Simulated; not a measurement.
# IrRb2Cl6, BLYP: a self-consistent calculation at fixed positions

Program: an electronic-structure code (development build), plane waves with its own PAW datasets. The cell is a known structure type with other elements put in, at an estimated volume. It was generated, and needn't be a real material.

## Input

Lengths are in Å, energies in eV and positions fractional. Keys for the starting density, mixing and convergence are left out.

```yaml
crystal:
  lattice:
    - [3.420657, 5.92475, 0.0]
    - [-3.420657, 5.92475, 0.0]
    - [0.0, 0.0, 5.491907]
  atoms:
    - { symbol: Ir, position: [0.0, 0.0, 0.5] }
    - { symbol: Rb, position: [0.6667, 0.6666, 0.20338] }
    - { symbol: Rb, position: [0.3333, 0.3334, 0.79662] }
    - { symbol: Cl, position: [0.15652, 0.15648, 0.2798] }
    - { symbol: Cl, position: [0.687, 0.15652, 0.2798] }
    - { symbol: Cl, position: [0.15648, 0.687, 0.2798] }
    - { symbol: Cl, position: [0.313, 0.84352, 0.7202] }
    - { symbol: Cl, position: [0.84352, 0.84348, 0.7202] }
    - { symbol: Cl, position: [0.84348, 0.313, 0.7202] }
kpoints:
  mp_grid: { grid: [3, 3, 4], shift: [0.0, 0.0, 0.5] }
magnetization:
  spin_polarized: false
scf:
  occupations: { method: fermi_dirac, width: 0.0574 }
  lower_state_search: "off"
hamiltonian:
  pseudopotentials: { kind: paw }
  xc: blyp
basis:
  ecutwfc: 420
```

## Result

- Free energy: -25036.6746 eV per cell, -2781.8527 eV per atom (its zero depends on the PAW datasets)
- Energy extrapolated to zero smearing: -25036.6318 eV per cell
- Valence electrons: 77
- k-points at the start of the run: 12
- Spin: not polarised

Electrons near each atom are the smooth valence density's integral over a sphere (radii in Å: Ir 1.40, Rb 1.40, Cl 1.28). The spheres may overlap, only waves up to 11 Å⁻¹ are summed, and the values aren't ionic charges.

| Atom | Electrons |
|---|---|
| Ir 1 | 16.65 |
| Rb 2 | 7.45 |
| Rb 3 | 7.45 |
| Cl 4 | 6.37 |
| Cl 5 | 6.37 |
| Cl 6 | 6.37 |
| Cl 7 | 6.37 |
| Cl 8 | 6.37 |
| Cl 9 | 6.37 |

Long-wave Fourier components of the smooth valence density, as its integral over the cell times exp(-iG·r), in electrons:

| h k l | d, Å | Re | Im |
|---|---|---|---|
| 0 1 0 | 5.925 | 16.0 | 0.00 |
| 1 0 0 | 5.925 | 16.0 | 0.00 |
| 1 1 0 | 5.925 | 16.0 | 0.00 |
| 0 0 1 | 5.492 | -16.6 | 0.00 |
| 0 1 1 | 4.028 | -12.7 | 0.00 |
| 0 1 -1 | 4.028 | -17.3 | 0.00 |
| 1 0 1 | 4.028 | -12.7 | 0.00 |
| 1 0 -1 | 4.028 | -17.3 | 0.00 |
| 1 1 1 | 4.028 | -17.3 | 0.00 |
| 1 1 -1 | 4.028 | -12.7 | 0.00 |
| 1 -1 0 | 3.421 | 12.5 | 0.00 |
| 1 2 0 | 3.421 | 12.5 | 0.00 |
| 2 1 0 | 3.421 | 12.5 | 0.00 |
| 0 2 0 | 2.962 | -4.56 | 0.00 |

This state isn't known to be the ground state.
